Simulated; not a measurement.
# TeO2Tb2, r2SCAN: a self-consistent calculation at fixed positions

Program: an electronic-structure code (development build), plane waves with its own PAW datasets. The cell matches entry 1522152 of the Crystallography Open Database, at 0.989 times its volume per atom.

## Input

Lengths are in Å, energies in eV and positions fractional. Keys for the starting density, mixing and convergence are left out.

```yaml
crystal:
  lattice:
    - [0.0, 3.924165, 0.0]
    - [3.924165, 0.0, 0.0]
    - [1.962083, 1.962083, -6.203706]
  atoms:
    - { symbol: Te, position: [0.0, 0.0, 0.0] }
    - { symbol: O, position: [0.25, 0.75, 0.5] }
    - { symbol: O, position: [0.75, 0.25, 0.5] }
    - { symbol: Tb, position: [0.33894, 0.33894, 0.32212] }
    - { symbol: Tb, position: [0.66106, 0.66106, 0.67788] }
kpoints:
  mp_grid: { grid: [5, 5, 3], shift: [0.5, 0.5, 0.5] }
magnetization:
  spin_polarized: false
scf:
  occupations: { method: fermi_dirac, width: 0.0223 }
  lower_state_search: standard
hamiltonian:
  pseudopotentials: { kind: paw }
  xc: r2scan
basis:
  ecutwfc: 500
```

## Result

- Free energy: -28044.8488 eV per cell, -5608.9698 eV per atom (its zero depends on the PAW datasets)
- Energy extrapolated to zero smearing: -28044.8488 eV per cell
- Valence electrons: 66
- k-points at the start of the run: 38 (the crystal's symmetry wasn't imposed)
- Spin: not polarised

Electrons near each atom are the smooth valence density's integral over a sphere (radii in Å: Te 1.40, O 0.95, Tb 1.40). The spheres may overlap, only waves up to 11 Å⁻¹ are summed, and the values aren't ionic charges.

| Atom | Electrons |
|---|---|
| Te 1 | 14.21 |
| O 2 | 5.78 |
| O 3 | 5.78 |
| Tb 4 | 16.87 |
| Tb 5 | 16.87 |

Long-wave Fourier components of the smooth valence density, as its integral over the cell times exp(-iG·r), in electrons:

| h k l | d, Å | Re | Im |
|---|---|---|---|
| 0 0 1 | 6.204 | -11.8 | 0.00 |
| 0 1 1 | 3.741 | -2.92 | 0.01 |
| 1 0 1 | 3.741 | -2.92 | -0.01 |
| 0 1 0 | 3.741 | -2.92 | 0.01 |
| 1 0 0 | 3.741 | -2.92 | -0.01 |
| 0 0 2 | 3.102 | 4.42 | 0.00 |
| 0 1 2 | 2.847 | 31.1 | -0.02 |
| 1 0 2 | 2.847 | 31.1 | 0.02 |
| 0 1 -1 | 2.847 | 31.1 | -0.02 |
| 1 0 -1 | 2.847 | 31.1 | 0.02 |
| 1 -1 0 | 2.775 | 21.7 | 0.05 |
| 1 1 1 | 2.775 | 21.7 | 0.00 |
| 1 1 2 | 2.533 | 7.21 | 0.00 |
| 1 -1 1 | 2.533 | 7.20 | -0.02 |

This state isn't known to be the ground state.
